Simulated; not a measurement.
# Zn7Se8, r2SCAN: a self-consistent calculation at fixed positions

Program: an electronic-structure code (development build), plane waves with its own PAW datasets. The cell is a crystal's, with a point defect. It was generated, and needn't be a real material.

## Input

Lengths are in Å, energies in eV and positions fractional. Keys for the starting density, mixing and convergence are left out.

```yaml
crystal:
  lattice:
    - [0.0, 5.63639046, 5.63639046]
    - [5.63639046, 0.0, 5.63639046]
    - [5.63639046, 5.63639046, 0.0]
  atoms:
    - { symbol: Zn, position: [0.0, 0.0, 0.5] }
    - { symbol: Zn, position: [0.0, 0.5, 0.0] }
    - { symbol: Zn, position: [0.0, 0.5, 0.5] }
    - { symbol: Zn, position: [0.5, 0.0, 0.0] }
    - { symbol: Zn, position: [0.5, 0.0, 0.5] }
    - { symbol: Zn, position: [0.5, 0.5, 0.0] }
    - { symbol: Zn, position: [0.5, 0.5, 0.5] }
    - { symbol: Se, position: [0.125, 0.125, 0.125], spin: 0.25 }
    - { symbol: Se, position: [0.125, 0.125, 0.625], spin: 0.25 }
    - { symbol: Se, position: [0.125, 0.625, 0.125], spin: 0.25 }
    - { symbol: Se, position: [0.125, 0.625, 0.625] }
    - { symbol: Se, position: [0.625, 0.125, 0.125], spin: 0.25 }
    - { symbol: Se, position: [0.625, 0.125, 0.625] }
    - { symbol: Se, position: [0.625, 0.625, 0.125] }
    - { symbol: Se, position: [0.625, 0.625, 0.625] }
kpoints:
  mp_grid: { grid: [3, 3, 3], shift: [0.0, 0.0, 0.0] }
magnetization:
  spin_polarized: true
scf:
  occupations: { method: fermi_dirac, width: 0.0399 }
hamiltonian:
  pseudopotentials: { kind: paw }
  xc: r2scan
basis:
  ecutwfc: 500
total_charge: -1
```

## Result

- Free energy: -67108.6437 eV per cell, -4473.9096 eV per atom (its zero depends on the PAW datasets)
- Energy extrapolated to zero smearing: -67108.6286 eV per cell
- Valence electrons: 213
- k-points at the start of the run: 4
- Spin: collinear

Electrons near each atom are the smooth valence density's integral over a sphere (radii in Å: Zn 1.40, Se 1.40). The spheres may overlap, only waves up to 11 Å⁻¹ are summed, and the values aren't ionic charges. The spin moments are the program's own, from other spheres that don't overlap.

| Atom | Electrons | Spin moment, μB |
|---|---|---|
| Zn 1 | 11.33 | 0.01 |
| Zn 2 | 11.33 | 0.01 |
| Zn 3 | 11.33 | 0.01 |
| Zn 4 | 11.33 | 0.01 |
| Zn 5 | 11.33 | 0.01 |
| Zn 6 | 11.33 | 0.01 |
| Zn 7 | 11.33 | 0.00 |
| Se 8 | 15.06 | 0.13 |
| Se 9 | 15.06 | 0.13 |
| Se 10 | 15.06 | 0.13 |
| Se 11 | 15.22 | 0.01 |
| Se 12 | 15.06 | 0.13 |
| Se 13 | 15.22 | 0.01 |
| Se 14 | 15.22 | 0.01 |
| Se 15 | 15.22 | 0.01 |

Long-wave Fourier components of the smooth valence density, as its integral over the cell times exp(-iG·r), in electrons:

| h k l | d, Å | Re | Im |
|---|---|---|---|
| 0 1 0 | 6.508 | -10.7 | -0.12 |
| 1 0 0 | 6.508 | -10.7 | -0.12 |
| 0 0 1 | 6.508 | -10.7 | -0.12 |
| 1 1 1 | 6.508 | -10.7 | 0.12 |
| 0 1 1 | 5.636 | -10.6 | 0.00 |
| 1 0 1 | 5.636 | -10.6 | 0.00 |
| 1 1 0 | 5.636 | -10.6 | 0.00 |
| 1 -1 0 | 3.986 | -9.44 | 0.00 |
| 0 1 -1 | 3.986 | -9.44 | 0.00 |
| 1 0 -1 | 3.986 | -9.44 | 0.00 |
| 1 2 1 | 3.986 | -9.44 | 0.00 |
| 2 1 1 | 3.986 | -9.44 | 0.00 |
| 1 1 2 | 3.986 | -9.44 | 0.00 |
| 0 2 1 | 3.399 | -8.90 | 0.07 |

This state isn't known to be the ground state.
